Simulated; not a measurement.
# KF, PBE: a self-consistent calculation at fixed positions

Program: an electronic-structure code (development build), plane waves with its own PAW datasets. The cell is a known structure type with other elements put in, at an estimated volume. It was generated, and needn't be a real material.

## Input

Lengths are in Å, energies in eV and positions fractional. Keys for the starting density, mixing and convergence are left out.

```yaml
crystal:
  lattice:
    - [0.0, 2.783231, 2.783231]
    - [2.783231, 0.0, 2.783231]
    - [2.783231, 2.783231, 0.0]
  atoms:
    - { symbol: K, position: [0.0, 0.0, 0.0] }
    - { symbol: F, position: [0.5, 0.5, 0.5] }
kpoints:
  mp_grid: { grid: [6, 6, 6], shift: [0.0, 0.0, 0.0] }
magnetization:
  spin_polarized: false
scf:
  occupations: { method: fermi_dirac }
  lower_state_search: "off"
hamiltonian:
  pseudopotentials: { kind: paw }
  xc: pbe
basis:
  ecutwfc: 420
```

## Result

- Free energy: -2348.7819 eV per cell, -1174.3910 eV per atom (its zero depends on the PAW datasets)
- Energy extrapolated to zero smearing: -2348.7819 eV per cell
- Valence electrons: 16
- k-points at the start of the run: 16
- Spin: not polarised

Electrons near each atom are the smooth valence density's integral over a sphere (radii in Å: K 1.40, F 0.96). The spheres may overlap, only waves up to 11 Å⁻¹ are summed, and the values aren't ionic charges.

| Atom | Electrons |
|---|---|
| K 1 | 7.83 |
| F 2 | 6.67 |

Long-wave Fourier components of the smooth valence density, as its integral over the cell times exp(-iG·r), in electrons:

| h k l | d, Å | Re | Im |
|---|---|---|---|
| 0 1 0 | 3.214 | -0.42 | 0.00 |
| 1 0 0 | 3.214 | -0.42 | 0.00 |
| 0 0 1 | 3.214 | -0.42 | 0.00 |
| 1 1 1 | 3.214 | -0.42 | 0.00 |
| 0 1 1 | 2.783 | 10.1 | 0.00 |
| 1 0 1 | 2.783 | 10.1 | 0.00 |
| 1 1 0 | 2.783 | 10.1 | 0.00 |
| 1 -1 0 | 1.968 | 6.73 | 0.00 |
| 0 1 -1 | 1.968 | 6.73 | 0.00 |
| 1 0 -1 | 1.968 | 6.73 | 0.00 |
| 1 2 1 | 1.968 | 6.73 | 0.00 |
| 2 1 1 | 1.968 | 6.73 | 0.00 |
| 1 1 2 | 1.968 | 6.73 | 0.00 |
| 0 1 2 | 1.678 | -1.17 | 0.00 |

This state isn't known to be the ground state.
